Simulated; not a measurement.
# S8Sb8LaI7, PBE: a self-consistent calculation at fixed positions

Program: an electronic-structure code (development build), plane waves with its own PAW datasets. The cell is a crystal's, with a point defect. It was generated, and needn't be a real material.

## Input

Lengths are in Å, energies in eV and positions fractional. Keys for the starting density, mixing and convergence are left out.

```yaml
crystal:
  lattice:
    - [8.340746, -0.222638, 0.122905]
    - [-0.205565, 10.1364, 4.26159]
    - [0.118289, 0.133511, 8.193312]
  atoms:
    - { symbol: S, position: [0.846794, 0.049741, 0.095541] }
    - { symbol: S, position: [0.849206, 0.053585, 0.598358] }
    - { symbol: S, position: [0.150191, 0.950841, 0.385146] }
    - { symbol: S, position: [0.160678, 0.954245, 0.908629] }
    - { symbol: S, position: [0.352255, 0.449505, 0.399504] }
    - { symbol: S, position: [0.342741, 0.460194, 0.893792] }
    - { symbol: S, position: [0.652723, 0.55407, 0.089529] }
    - { symbol: S, position: [0.651397, 0.557638, 0.592756] }
    - { symbol: Sb, position: [0.129087, 0.132802, 0.050089] }
    - { symbol: Sb, position: [0.127787, 0.119322, 0.565579] }
    - { symbol: Sb, position: [0.882786, 0.870767, 0.427049] }
    - { symbol: Sb, position: [0.880606, 0.887207, 0.937577] }
    - { symbol: Sb, position: [0.635679, 0.380307, 0.435643] }
    - { symbol: Sb, position: [0.619499, 0.379878, 0.952132] }
    - { symbol: Sb, position: [0.387124, 0.622508, 0.059077] }
    - { symbol: Sb, position: [0.369486, 0.631445, 0.561709] }
    - { symbol: La, position: [0.50874, 0.827816, 0.205212] }
    - { symbol: I, position: [0.503379, 0.835675, 0.702821] }
    - { symbol: I, position: [0.485597, 0.159354, 0.293836] }
    - { symbol: I, position: [0.487632, 0.164422, 0.802101] }
    - { symbol: I, position: [0.00096, 0.669245, 0.299443] }
    - { symbol: I, position: [0.009445, 0.665946, 0.792836] }
    - { symbol: I, position: [0.011917, 0.330431, 0.219691] }
    - { symbol: I, position: [0.976477, 0.319047, 0.730799] }
kpoints:
  mp_grid: { grid: [2, 2, 3], shift: [0.5, 0.5, 0.5] }
magnetization:
  spin_polarized: false
scf:
  occupations: { method: fermi_dirac }
  lower_state_search: "off"
hamiltonian:
  pseudopotentials: { kind: paw }
  xc: pbe
total_charge: -1
basis:
  ecutwfc: 420
```

## Result

- Free energy: -117928.2311 eV per cell, -4913.6763 eV per atom (its zero depends on the PAW datasets)
- Energy extrapolated to zero smearing: -117928.0474 eV per cell
- Valence electrons: 299
- k-points at the start of the run: 6
- Spin: not polarised

Electrons near each atom are the smooth valence density's integral over a sphere (radii in Å: S 1.32, Sb 1.40, La 1.40, I 1.40). The spheres may overlap, only waves up to 11 Å⁻¹ are summed, and the values aren't ionic charges.

| Atom | Electrons |
|---|---|
| S 1 | 5.37 |
| S 2 | 5.32 |
| S 3 | 5.39 |
| S 4 | 5.37 |
| S 5 | 5.27 |
| S 6 | 5.32 |
| S 7 | 5.40 |
| S 8 | 5.27 |
| Sb 9 | 12.99 |
| Sb 10 | 12.97 |
| Sb 11 | 13.04 |
| Sb 12 | 13.03 |
| Sb 13 | 12.91 |
| Sb 14 | 12.97 |
| Sb 15 | 13.18 |
| Sb 16 | 13.08 |
| La 17 | 8.21 |
| I 18 | 15.10 |
| I 19 | 15.10 |
| I 20 | 15.09 |
| I 21 | 15.09 |
| I 22 | 15.07 |
| I 23 | 15.08 |
| I 24 | 15.10 |

Long-wave Fourier components of the smooth valence density, as its integral over the cell times exp(-iG·r), in electrons:

| h k l | d, Å | Re | Im |
|---|---|---|---|
| 0 1 0 | 10.055 | -0.89 | -4.95 |
| 1 0 0 | 8.329 | 6.44 | -2.43 |
| 0 1 1 | 7.674 | -4.98 | -1.30 |
| 0 0 1 | 7.495 | 1.02 | 5.39 |
| 1 -1 0 | 6.590 | 19.9 | -5.58 |
| 1 1 0 | 6.252 | 18.0 | 1.24 |
| 1 0 1 | 5.709 | 0.44 | -6.01 |
| 1 1 1 | 5.667 | 8.46 | 1.83 |
| 1 -1 -1 | 5.621 | 11.6 | 7.45 |
| 1 0 -1 | 5.443 | 0.18 | 4.68 |
| 0 2 1 | 5.275 | 1.91 | -4.37 |
| 0 1 -1 | 5.103 | 3.28 | -10.3 |
| 0 2 0 | 5.027 | -22.9 | -9.77 |
| 1 -2 -1 | 4.503 | 6.82 | -7.32 |

This state isn't known to be the ground state.
